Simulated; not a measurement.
# F6FeNb, r2SCAN +U: a self-consistent calculation at fixed positions

Program: an electronic-structure code (development build), plane waves with its own PAW datasets. The cell is a slab in vacuum. It was generated, and needn't be a real material.

## Input

Lengths are in Å, energies in eV and positions fractional. Keys for the starting density, mixing and convergence are left out.

```yaml
crystal:
  lattice:
    - [5.273926, 0.0, 0.0]
    - [-2.630288, 4.827396, 0.0]
    - [0.0, 0.0, 20.71151725]
  atoms:
    - { symbol: F, position: [0.267605, 0.195782, 0.45418708] }
    - { symbol: F, position: [0.573097, 0.039612, 0.53456179] }
    - { symbol: F, position: [0.782556, 0.244529, 0.41039968] }
    - { symbol: F, position: [0.023986, 0.573098, 0.50773808] }
    - { symbol: F, position: [0.706659, 0.682763, 0.43767475] }
    - { symbol: F, position: [0.514043, 0.511805, 0.55124181] }
    - { symbol: Fe, position: [0.353344, 0.737166, 0.58960032] }
    - { symbol: Nb, position: [0.655829, 0.384117, 0.48706291] }
kpoints:
  mp_grid: { grid: [4, 4, 1], shift: [0.5, 0.0, 0.0] }
magnetization:
  spin_polarized: false
scf:
  occupations: { method: cold, width: 0.0178 }
  lower_state_search: "off"
hamiltonian:
  pseudopotentials: { kind: paw }
  xc: r2scan
  hubbard:
    projectors: all-electron-ortho-atomic
    sites:
      - { species: Fe, l: d, u_eff: 4.45 }
      - { species: Nb, l: d, u_eff: 1.46 }
efield:
  axis: 3
  dipole_correction: true
basis:
  ecutwfc: 500
```

## Result

- Free energy: -13904.1894 eV per cell, -1738.0237 eV per atom (its zero depends on the PAW datasets)
- Energy extrapolated to zero smearing: -13904.1895 eV per cell
- Valence electrons: 71
- k-points at the start of the run: 8
- Spin: not polarised

Electrons near each atom are the smooth valence density's integral over a sphere (radii in Å: F 0.96, Fe 1.40, Nb 1.40). The spheres may overlap, only waves up to 11 Å⁻¹ are summed, and the values aren't ionic charges.

| Atom | Electrons |
|---|---|
| F 1 | 6.73 |
| F 2 | 6.81 |
| F 3 | 6.67 |
| F 4 | 6.86 |
| F 5 | 6.75 |
| F 6 | 6.87 |
| Fe 7 | 15.21 |
| Nb 8 | 12.63 |

Eigenvalues of the Hubbard occupation matrices (for one spin):

- Fe 7 3d: 0.06 0.17 1.00 1.00 1.00
- Nb 8 4d: 0.24 0.24 0.24 0.29 0.30

Long-wave Fourier components of the smooth valence density, as its integral over the cell times exp(-iG·r), in electrons:

| h k l | d, Å | Re | Im |
|---|---|---|---|
| 0 0 1 | 20.712 | -65.4 | 2.94 |
| 0 0 2 | 10.356 | 50.5 | -4.54 |
| 0 0 3 | 6.904 | -30.7 | 4.25 |
| 0 0 4 | 5.178 | 11.4 | -2.45 |
| 0 1 0 | 4.827 | -14.1 | 2.41 |
| 0 1 1 | 4.701 | 2.95 | -1.85 |
| 0 1 -1 | 4.701 | 24.1 | -0.49 |
| 1 0 0 | 4.631 | -20.1 | 5.38 |
| 1 -1 0 | 4.626 | -11.3 | -2.91 |
| 1 0 1 | 4.519 | 27.6 | -12.3 |
| 1 0 -1 | 4.519 | 8.92 | 1.07 |
| 1 -1 1 | 4.514 | 3.60 | -1.28 |
| 1 -1 -1 | 4.514 | 15.5 | 9.79 |
| 0 1 2 | 4.375 | 5.71 | -0.93 |

This state isn't known to be the ground state.
